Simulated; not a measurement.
# W2O4H2, PBE +U: a self-consistent calculation at fixed positions

Program: an electronic-structure code (development build), plane waves with its own PAW datasets. The cell is a known structure type with other elements put in, at an estimated volume. It was generated, and needn't be a real material.

## Input

Lengths are in Å, energies in eV and positions fractional. Keys for the starting density, mixing and convergence are left out.

```yaml
crystal:
  lattice:
    - [5.12395897, 0.0, 0.0]
    - [0.0, 4.55509734, 0.0]
    - [0.0, 0.0, 3.11559388]
  atoms:
    - { symbol: W, position: [0.0, 0.2384, 0.0] }
    - { symbol: W, position: [0.5, 0.7616, 0.5] }
    - { symbol: O, position: [0.3205, 0.4816, 0.0] }
    - { symbol: O, position: [0.8205, 0.5184, 0.5] }
    - { symbol: O, position: [0.6207, 0.9925, 0.0] }
    - { symbol: O, position: [0.1207, 0.0075, 0.5] }
    - { symbol: H, position: [0.5093, 0.2044, 0.0] }
    - { symbol: H, position: [0.0093, 0.7956, 0.5] }
  symmetry: { detect: false, time_reversal: true }
kpoints:
  mp_grid: { grid: [4, 4, 6], shift: [0.5, 0.5, 0.0] }
magnetization:
  spin_polarized: true
scf:
  occupations: { method: fermi_dirac }
  lower_state_search: "off"
hamiltonian:
  pseudopotentials: { kind: paw }
  xc: pbe
  hubbard:
    projectors: all-electron-ortho-atomic
    sites: [{ species: W, l: d, u_eff: 0.57 }]
basis:
  ecutwfc: 420
```

## Result

- Free energy: -23065.9469 eV per cell, -2883.2434 eV per atom (its zero depends on the PAW datasets)
- Energy extrapolated to zero smearing: -23065.9298 eV per cell
- Valence electrons: 54
- k-points at the start of the run: 48
- Spin: collinear
- Total spin moment of the cell: about 0.0 μB

Electrons near each atom are the smooth valence density's integral over a sphere (radii in Å: W 1.40, O 0.95, H 0.66). The spheres may overlap, only waves up to 11 Å⁻¹ are summed, and the values aren't ionic charges. The spin moments are the program's own, from other spheres that don't overlap.

| Atom | Electrons | Spin moment, μB |
|---|---|---|
| W 1 | 12.88 | -1.05 |
| W 2 | 12.88 | 1.05 |
| O 3 | 5.75 | 0.00 |
| O 4 | 5.75 | 0.00 |
| O 5 | 5.94 | 0.02 |
| O 6 | 5.94 | -0.02 |
| H 7 | 0.77 | 0.01 |
| H 8 | 0.77 | -0.01 |

Long-wave Fourier components of the smooth valence density, as its integral over the cell times exp(-iG·r), in electrons:

| h k l | d, Å | Re | Im |
|---|---|---|---|
| 0 1 0 | 4.555 | 1.84 | 0.00 |
| 1 1 0 | 3.404 | -1.24 | -15.3 |
| 1 -1 0 | 3.404 | 1.24 | 15.3 |
| 1 0 1 | 2.662 | 2.45 | -1.78 |
| 1 0 -1 | 2.662 | 2.45 | -1.78 |
| 0 1 1 | 2.572 | 0.00 | -13.6 |
| 0 1 -1 | 2.572 | 0.00 | -13.6 |
| 2 0 0 | 2.562 | 8.39 | -1.88 |
| 1 1 1 | 2.298 | -1.63 | 11.3 |
| 1 1 -1 | 2.298 | -1.63 | 11.3 |
| 1 -1 1 | 2.298 | -1.63 | 11.3 |
| 1 -1 -1 | 2.298 | -1.63 | 11.3 |
| 0 2 0 | 2.277 | 3.31 | 0.00 |
| 2 1 0 | 2.233 | 5.72 | -12.3 |

This state isn't known to be the ground state.
